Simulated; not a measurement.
# Fe8B8, r2SCAN: a self-consistent calculation at fixed positions

Program: an electronic-structure code (development build), plane waves with its own PAW datasets. The cell is a slab in vacuum. It was generated, and needn't be a real material.

## Input

Lengths are in Å, energies in eV and positions fractional. Keys for the starting density, mixing and convergence are left out.

```yaml
crystal:
  lattice:
    - [6.943713, 0.0, 0.0]
    - [-0.104757, -2.914637, 0.0]
    - [0.0, 0.0, 23.15582864]
  atoms:
    - { symbol: Fe, position: [0.147365, 0.236011, 0.36707821] }
    - { symbol: Fe, position: [0.781755, 0.197749, 0.51666277] }
    - { symbol: Fe, position: [0.470569, 0.792901, 0.50053395] }
    - { symbol: Fe, position: [0.117348, 0.748295, 0.6329218] }
    - { symbol: Fe, position: [0.074929, 0.717953, 0.4566715] }
    - { symbol: Fe, position: [0.747934, 0.725335, 0.61486812] }
    - { symbol: Fe, position: [0.557138, 0.28309, 0.41793593] }
    - { symbol: Fe, position: [0.226779, 0.217177, 0.54715996] }
    - { symbol: B, position: [0.914981, 0.251798, 0.42630135] }
    - { symbol: B, position: [0.533732, 0.227112, 0.56183641] }
    - { symbol: B, position: [0.769325, 0.727767, 0.45394613] }
    - { symbol: B, position: [0.45404, 0.77595, 0.58826632] }
    - { symbol: B, position: [0.354839, 0.797123, 0.41556348] }
    - { symbol: B, position: [0.024434, 0.681315, 0.55901887] }
    - { symbol: B, position: [0.337826, 0.222415, 0.44926601] }
    - { symbol: B, position: [0.972049, 0.247903, 0.59902412] }
kpoints:
  mp_grid: { grid: [3, 6, 1], shift: [0.5, 0.0, 0.0] }
magnetization:
  spin_polarized: false
scf:
  occupations: { method: fermi_dirac }
  lower_state_search: "off"
hamiltonian:
  pseudopotentials: { kind: paw }
  xc: r2scan
efield:
  axis: 3
  dipole_correction: true
basis:
  ecutwfc: 500
```

## Result

- Free energy: -37125.6594 eV per cell, -2320.3537 eV per atom (its zero depends on the PAW datasets)
- Energy extrapolated to zero smearing: -37125.2707 eV per cell
- Valence electrons: 152
- k-points at the start of the run: 10
- Spin: not polarised

Electrons near each atom are the smooth valence density's integral over a sphere (radii in Å: Fe 1.40, B 1.15). The spheres may overlap, only waves up to 11 Å⁻¹ are summed, and the values aren't ionic charges.

| Atom | Electrons |
|---|---|
| Fe 1 | 15.51 |
| Fe 2 | 16.32 |
| Fe 3 | 16.87 |
| Fe 4 | 16.26 |
| Fe 5 | 16.46 |
| Fe 6 | 15.78 |
| Fe 7 | 16.65 |
| Fe 8 | 16.44 |
| B 9 | 3.17 |
| B 10 | 3.56 |
| B 11 | 3.17 |
| B 12 | 3.24 |
| B 13 | 3.60 |
| B 14 | 3.56 |
| B 15 | 4.09 |
| B 16 | 3.59 |

Long-wave Fourier components of the smooth valence density, as its integral over the cell times exp(-iG·r), in electrons:

| h k l | d, Å | Re | Im |
|---|---|---|---|
| 0 0 1 | 23.156 | -131 | 5.63 |
| 0 0 2 | 11.578 | 78.1 | -7.21 |
| 0 0 3 | 7.719 | -21.9 | 3.49 |
| 1 0 0 | 6.939 | 9.20 | -11.8 |
| 1 0 1 | 6.647 | -11.8 | 14.0 |
| 1 0 -1 | 6.647 | 4.13 | 2.17 |
| 1 0 2 | 5.952 | 2.70 | -8.64 |
| 1 0 -2 | 5.952 | -18.7 | 9.10 |
| 0 0 4 | 5.789 | -12.9 | 3.11 |
| 1 0 3 | 5.160 | 10.9 | 0.76 |
| 1 0 -3 | 5.160 | 23.5 | -14.3 |
| 0 0 5 | 4.631 | 17.2 | -8.13 |
| 1 0 4 | 4.445 | -19.3 | 4.38 |
| 1 0 -4 | 4.445 | -14.0 | 9.55 |

This state isn't known to be the ground state.
